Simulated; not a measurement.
# Te4Ce2, PBE: a self-consistent calculation at fixed positions

Program: an electronic-structure code (development build), plane waves with its own PAW datasets. The cell is a known structure type with other elements put in, at an estimated volume. It was generated, and needn't be a real material.

## Input

Lengths are in Å, energies in eV and positions fractional. Keys for the starting density, mixing and convergence are left out.

```yaml
crystal:
  lattice:
    - [4.573048, 0.0, 0.0]
    - [0.0, 4.573048, 0.0]
    - [0.0, 0.0, 9.210336]
  atoms:
    - { symbol: Te, position: [0.0, 0.0, 0.0] }
    - { symbol: Te, position: [0.5, 0.5, 0.0] }
    - { symbol: Te, position: [0.5, 0.0, 0.638] }
    - { symbol: Te, position: [0.0, 0.5, 0.362] }
    - { symbol: Ce, position: [0.5, 0.0, 0.275] }
    - { symbol: Ce, position: [0.0, 0.5, 0.725] }
kpoints:
  mp_grid: { grid: [4, 4, 2], shift: [0.5, 0.5, 0.5] }
magnetization:
  spin_polarized: false
scf:
  occupations: { method: cold, width: 0.0558 }
  lower_state_search: "off"
hamiltonian:
  pseudopotentials: { kind: paw }
  xc: pbe
basis:
  ecutwfc: 420
```

## Result

- Free energy: -41078.0439 eV per cell, -6846.3406 eV per atom (its zero depends on the PAW datasets)
- Energy extrapolated to zero smearing: -41078.0385 eV per cell
- Valence electrons: 88
- k-points at the start of the run: 3
- Spin: not polarised

Electrons near each atom are the smooth valence density's integral over a sphere (radii in Å: Te 1.40, Ce 1.40). The spheres may overlap, only waves up to 11 Å⁻¹ are summed, and the values aren't ionic charges.

| Atom | Electrons |
|---|---|
| Te 1 | 14.07 |
| Te 2 | 14.07 |
| Te 3 | 14.16 |
| Te 4 | 14.16 |
| Ce 5 | 9.23 |
| Ce 6 | 9.23 |

Long-wave Fourier components of the smooth valence density, as its integral over the cell times exp(-iG·r), in electrons:

| h k l | d, Å | Re | Im |
|---|---|---|---|
| 0 0 1 | 9.210 | 7.20 | 0.00 |
| 0 0 2 | 4.605 | 6.35 | 0.00 |
| 0 1 1 | 4.096 | 0.00 | 4.49 |
| 0 1 -1 | 4.096 | 0.00 | -4.49 |
| 1 0 1 | 4.096 | 0.00 | -4.49 |
| 1 0 -1 | 4.096 | 0.00 | 4.49 |
| 0 1 2 | 3.245 | 0.00 | -16.7 |
| 0 1 -2 | 3.245 | 0.00 | 16.7 |
| 1 0 2 | 3.245 | 0.00 | 16.7 |
| 1 0 -2 | 3.245 | 0.00 | -16.7 |
| 1 1 0 | 3.234 | -10.3 | 0.00 |
| 1 -1 0 | 3.234 | -10.3 | 0.00 |
| 0 0 3 | 3.070 | 39.6 | 0.00 |
| 1 1 1 | 3.051 | 32.8 | 0.00 |

This state isn't known to be the ground state.
